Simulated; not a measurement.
# Cr2P2, PBEsol +U: a self-consistent calculation at fixed positions

Program: an electronic-structure code (development build), plane waves with its own PAW datasets. The cell is a known structure type with other elements put in, at an estimated volume. It was generated, and needn't be a real material.

## Input

Lengths are in Å, energies in eV and positions fractional. Keys for the starting density, mixing and convergence are left out.

```yaml
crystal:
  lattice:
    - [5.01415128, 2.50707564, 2.50707564]
    - [2.50707564, 5.01415128, 2.50707564]
    - [2.50707564, 2.50707564, 5.01415128]
  atoms:
    - { symbol: Cr, position: [0.0, 0.0, 0.0], spin: 3.0 }
    - { symbol: Cr, position: [0.5, 0.5, 0.5], spin: 3.0 }
    - { symbol: P, position: [0.25, 0.25, 0.25] }
    - { symbol: P, position: [0.75, 0.75, 0.75] }
kpoints:
  mp_grid: { grid: [6, 6, 6], shift: [0.5, 0.5, 0.5] }
magnetization:
  spin_polarized: true
scf:
  occupations: { method: gaussian, width: 0.0177 }
hamiltonian:
  pseudopotentials: { kind: paw }
  xc: pbesol
  hubbard:
    projectors: all-electron-ortho-atomic
    sites: [{ species: Cr, l: d, u_eff: 5.26 }]
basis:
  ecutwfc: 420
```

## Result

- Free energy: -8172.7842 eV per cell, -2043.1960 eV per atom (its zero depends on the PAW datasets)
- Energy extrapolated to zero smearing: -8172.7838 eV per cell
- Valence electrons: 38
- k-points at the start of the run: 28
- Spin: collinear
- Total spin moment of the cell: about 6.3 μB

Electrons near each atom are the smooth valence density's integral over a sphere (radii in Å: Cr 1.40, P 1.39). The spheres may overlap, only waves up to 11 Å⁻¹ are summed, and the values aren't ionic charges. The spin moments are the program's own, from other spheres that don't overlap.

| Atom | Electrons | Spin moment, μB |
|---|---|---|
| Cr 1 | 13.31 | 3.36 |
| Cr 2 | 13.31 | 3.36 |
| P 3 | 4.68 | -0.44 |
| P 4 | 4.68 | -0.44 |

Long-wave Fourier components of the smooth valence density, as the integral over the cell of the density times exp(-iG·r), in electrons:

| h k l | d, Å | Re | Im |
|---|---|---|---|
| 0 1 1 | 2.895 | 15.0 | 0.00 |
| 1 0 1 | 2.895 | 15.0 | 0.00 |
| 1 1 0 | 2.895 | 15.0 | 0.00 |
| 2 2 2 | 2.895 | 15.0 | 0.00 |
| 1 2 1 | 2.507 | 18.6 | 0.00 |
| 1 1 2 | 2.507 | 18.6 | 0.00 |
| 2 1 1 | 2.507 | 18.6 | 0.00 |
| 2 3 3 | 1.773 | 11.6 | 0.00 |
| 0 1 -1 | 1.773 | 11.6 | 0.00 |
| 1 -1 0 | 1.773 | 11.6 | 0.00 |
| 3 3 2 | 1.773 | 11.6 | 0.00 |
| 1 0 -1 | 1.773 | 11.6 | 0.00 |
| 3 2 3 | 1.773 | 11.6 | 0.00 |
| 0 2 0 | 1.512 | 9.56 | 0.00 |

A later search on this cell and these settings reached a lower state, so the state above isn't the ground state.
